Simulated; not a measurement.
# Rb2B2H7, a composed functional: a self-consistent calculation at fixed positions

Program: an electronic-structure code (development build), plane waves with its own PAW datasets. The cell is a crystal's, with a point defect. It was generated, and needn't be a real material.

## Input

Lengths are in Å, energies in eV and positions fractional. Keys for the starting density, mixing and convergence are left out.

```yaml
crystal:
  lattice:
    - [5.488276, -0.037883, 0.046575]
    - [-0.037883, 5.534301, -0.010002]
    - [0.033932, -0.007287, 4.026002]
  atoms:
    - { symbol: Rb, position: [0.258737, 0.247695, 0.349148] }
    - { symbol: Rb, position: [0.749087, 0.751938, 0.655278] }
    - { symbol: B, position: [0.258319, 0.755501, 0.006395] }
    - { symbol: B, position: [0.747379, 0.2478, 0.00037] }
    - { symbol: H, position: [0.429321, 0.747899, 0.178512] }
    - { symbol: H, position: [0.078972, 0.747825, 0.172549] }
    - { symbol: H, position: [0.749087, 0.073454, 0.180726] }
    - { symbol: H, position: [0.92047, 0.248222, 0.823422] }
    - { symbol: H, position: [0.24694, 0.572334, 0.830062] }
    - { symbol: H, position: [0.574377, 0.243319, 0.827056] }
    - { symbol: H, position: [0.246079, 0.925777, 0.821763] }
kpoints:
  mp_grid: { grid: [4, 3, 5], shift: [0.0, 0.5, 0.0] }
magnetization:
  spin_polarized: false
scf:
  occupations: { method: fermi_dirac }
  lower_state_search: "off"
hamiltonian:
  pseudopotentials: { kind: paw }
  xc: { exchange: { b88: 0.4, slater: 0.6 }, correlation: pbe }
total_charge: 1
basis:
  ecutwfc: 420
```

## Result

- Free energy: -6791.1535 eV per cell, -617.3776 eV per atom (its zero depends on the PAW datasets)
- Energy extrapolated to zero smearing: -6791.1532 eV per cell
- Valence electrons: 30
- k-points at the start of the run: 31
- Spin: not polarised

Electrons near each atom are the smooth valence density's integral over a sphere (radii in Å: Rb 1.40, B 1.15, H 0.66). The spheres may overlap, only waves up to 11 Å⁻¹ are summed, and the values aren't ionic charges.

| Atom | Electrons |
|---|---|
| Rb 1 | 7.45 |
| Rb 2 | 7.44 |
| B 3 | 3.60 |
| B 4 | 3.10 |
| H 5 | 0.78 |
| H 6 | 0.77 |
| H 7 | 0.75 |
| H 8 | 0.78 |
| H 9 | 0.74 |
| H 10 | 0.77 |
| H 11 | 0.76 |

Long-wave Fourier components of the smooth valence density, as its integral over the cell times exp(-iG·r), in electrons:

| h k l | d, Å | Re | Im |
|---|---|---|---|
| 0 1 0 | 5.534 | 1.20 | 0.68 |
| 1 0 0 | 5.487 | -0.58 | -1.28 |
| 0 0 1 | 4.026 | 0.09 | 0.81 |
| 1 -1 0 | 3.923 | 4.59 | 0.60 |
| 1 1 0 | 3.870 | -4.61 | 1.02 |
| 1 0 1 | 3.272 | -6.95 | -0.22 |
| 0 1 -1 | 3.261 | 6.06 | 1.07 |
| 0 1 1 | 3.250 | -5.34 | -0.34 |
| 1 0 -1 | 3.220 | 6.94 | -0.68 |
| 1 -1 1 | 2.830 | -7.39 | 0.24 |
| 1 1 1 | 2.803 | 8.42 | 0.47 |
| 1 -1 -1 | 2.789 | -8.07 | 0.72 |
| 1 1 -1 | 2.777 | 6.84 | -0.01 |
| 0 2 0 | 2.767 | -11.4 | -0.78 |

This state isn't known to be the ground state.
